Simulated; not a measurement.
# Mg2V4O8, LDA +U: a self-consistent calculation at fixed positions

Program: an electronic-structure code (development build), plane waves with its own PAW datasets. The cell is a slab in vacuum. It was generated, and needn't be a real material.

## Input

Lengths are in Å, energies in eV and positions fractional. Keys for the starting density, mixing and convergence are left out.

```yaml
crystal:
  lattice:
    - [5.880403, 0.0, 0.0]
    - [-2.958484, -5.055841, 0.0]
    - [0.0, 0.0, 20.69604646]
  atoms:
    - { symbol: Mg, position: [0.914217, 0.092962, 0.44462778] }
    - { symbol: Mg, position: [0.590262, 0.424983, 0.50249362] }
    - { symbol: V, position: [0.601222, 0.929819, 0.58684069], spin: 2.0 }
    - { symbol: V, position: [0.099052, 0.427417, 0.58887415], spin: 2.0 }
    - { symbol: V, position: [0.254562, 0.751001, 0.47349916], spin: 2.0 }
    - { symbol: V, position: [0.100279, 0.93199, 0.58929354], spin: 2.0 }
    - { symbol: O, position: [0.944426, 0.603654, 0.53270391] }
    - { symbol: O, position: [0.10198, 0.45022, 0.41523275] }
    - { symbol: O, position: [0.581824, 0.425936, 0.41070646] }
    - { symbol: O, position: [0.098971, 0.914818, 0.41478906] }
    - { symbol: O, position: [0.409481, 0.062279, 0.53491297] }
    - { symbol: O, position: [0.557244, 0.91004, 0.4159806] }
    - { symbol: O, position: [0.415024, 0.611499, 0.53561222] }
    - { symbol: O, position: [0.925179, 0.094382, 0.53739091] }
kpoints:
  mp_grid: { grid: [4, 4, 1], shift: [0.0, 0.0, 0.0] }
magnetization:
  spin_polarized: true
scf:
  occupations: { method: methfessel_paxton, width: 0.1041 }
hamiltonian:
  pseudopotentials: { kind: paw }
  xc: lda
  hubbard:
    projectors: all-electron-ortho-atomic
    sites: [{ species: V, l: d, u_eff: 5.9 }]
efield:
  axis: 3
  dipole_correction: true
basis:
  ecutwfc: 420
```

## Result

- Free energy: -19665.6064 eV per cell, -1404.6862 eV per atom (its zero depends on the PAW datasets)
- Energy extrapolated to zero smearing: -19665.6070 eV per cell
- Valence electrons: 120
- k-points at the start of the run: 10
- Spin: collinear
- Total spin moment of the cell: about 7.9 μB

Electrons near each atom are the smooth valence density's integral over a sphere (radii in Å: Mg 1.40, V 1.40, O 0.95). The spheres may overlap, only waves up to 11 Å⁻¹ are summed, and the values aren't ionic charges. The spin moments are the program's own, from other spheres that don't overlap.

| Atom | Electrons | Spin moment, μB |
|---|---|---|
| Mg 1 | 10.11 | 0.00 |
| Mg 2 | 10.09 | 0.01 |
| V 3 | 12.62 | 2.07 |
| V 4 | 12.44 | 2.12 |
| V 5 | 12.86 | 1.00 |
| V 6 | 12.42 | 2.10 |
| O 7 | 5.77 | -0.01 |
| O 8 | 5.46 | -0.57 |
| O 9 | 5.23 | -1.14 |
| O 10 | 5.41 | -0.69 |
| O 11 | 5.80 | -0.01 |
| O 12 | 5.48 | -0.53 |
| O 13 | 5.82 | -0.01 |
| O 14 | 5.80 | 0.02 |

Long-wave Fourier components of the smooth valence density, as its integral over the cell times exp(-iG·r), in electrons:

| h k l | d, Å | Re | Im |
|---|---|---|---|
| 0 0 1 | 20.696 | -108 | 7.70 |
| 0 0 2 | 10.348 | 77.3 | -12.5 |
| 0 0 3 | 6.899 | -37.5 | 13.2 |
| 0 0 4 | 5.174 | 0.91 | -10.6 |
| 1 -1 0 | 5.091 | -10.5 | 10.4 |
| 1 0 0 | 5.075 | 8.25 | -11.3 |
| 0 1 0 | 5.056 | 9.79 | 9.80 |
| 1 -1 1 | 4.944 | 6.57 | -10.3 |
| 1 -1 -1 | 4.944 | 12.7 | -6.84 |
| 1 0 1 | 4.929 | -4.09 | 12.9 |
| 1 0 -1 | 4.929 | -9.03 | 7.01 |
| 0 1 1 | 4.911 | -9.61 | -5.50 |
| 0 1 -1 | 4.911 | -6.37 | -12.4 |
| 1 -1 2 | 4.568 | -2.65 | 6.40 |

This state isn't known to be the ground state.
